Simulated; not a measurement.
# TlCs2F6Si, PBE: a self-consistent calculation at fixed positions

Program: an electronic-structure code (development build), plane waves with its own PAW datasets. The cell is a known structure type with other elements put in, then strained and with its atoms displaced. It was generated, and needn't be a real material.

## Input

Lengths are in Å, energies in eV and positions fractional. Keys for the starting density, mixing and convergence are left out.

```yaml
crystal:
  lattice:
    - [0.0263, 4.573285, 4.839149]
    - [4.670622, -0.082769, 4.948219]
    - [4.55397, 4.565703, 0.033882]
  atoms:
    - { symbol: Tl, position: [0.49412, 0.520902, 0.496409] }
    - { symbol: Cs, position: [0.215352, 0.264358, 0.243232] }
    - { symbol: Cs, position: [0.700854, 0.783373, 0.76093] }
    - { symbol: F, position: [0.816231, 0.230928, 0.211335] }
    - { symbol: F, position: [0.211459, 0.790247, 0.250884] }
    - { symbol: F, position: [0.212176, 0.760441, 0.795165] }
    - { symbol: F, position: [0.781821, 0.237281, 0.753026] }
    - { symbol: F, position: [0.223936, 0.230759, 0.768968] }
    - { symbol: F, position: [0.79333, 0.776601, 0.238428] }
    - { symbol: Si, position: [0.029028, 0.00251, 0.989422] }
kpoints:
  mp_grid: { grid: [4, 3, 4], shift: [0.5, 0.5, 0.0] }
magnetization:
  spin_polarized: false
scf:
  occupations: { method: fermi_dirac }
  lower_state_search: "off"
hamiltonian:
  pseudopotentials: { kind: paw }
  xc: pbe
basis:
  ecutwfc: 420
```

## Result

- Free energy: -28277.9452 eV per cell, -2827.7945 eV per atom (its zero depends on the PAW datasets)
- Energy extrapolated to zero smearing: -28277.8998 eV per cell
- Valence electrons: 77
- k-points at the start of the run: 24
- Spin: not polarised

Electrons near each atom are the smooth valence density's integral over a sphere (radii in Å: Tl 1.40, Cs 1.40, F 0.96, Si 1.40). The spheres may overlap, only waves up to 11 Å⁻¹ are summed, and the values aren't ionic charges.

| Atom | Electrons |
|---|---|
| Tl 1 | 11.18 |
| Cs 2 | 6.70 |
| Cs 3 | 6.69 |
| F 4 | 6.65 |
| F 5 | 6.66 |
| F 6 | 6.66 |
| F 7 | 6.63 |
| F 8 | 6.65 |
| F 9 | 6.63 |
| Si 10 | 3.02 |

Long-wave Fourier components of the smooth valence density, as its integral over the cell times exp(-iG·r), in electrons:

| h k l | d, Å | Re | Im |
|---|---|---|---|
| 0 1 0 | 5.534 | -1.86 | 0.97 |
| 1 1 1 | 5.404 | -4.14 | -0.03 |
| 1 0 0 | 5.370 | 1.47 | -1.31 |
| 0 0 1 | 5.353 | -2.48 | -0.23 |
| 1 1 0 | 4.875 | 14.0 | -3.30 |
| 1 0 1 | 4.610 | 14.0 | -4.83 |
| 0 1 1 | 4.597 | 14.3 | -1.11 |
| 1 2 1 | 3.396 | 5.45 | -2.02 |
| 0 1 -1 | 3.375 | 4.83 | -0.91 |
| 2 1 1 | 3.324 | 5.13 | 2.31 |
| 1 0 -1 | 3.296 | 6.21 | 3.15 |
| 1 -1 0 | 3.287 | 5.48 | 3.65 |
| 1 1 2 | 3.224 | 4.24 | 0.93 |
| 1 2 0 | 2.951 | -11.9 | 1.74 |

This state isn't known to be the ground state.
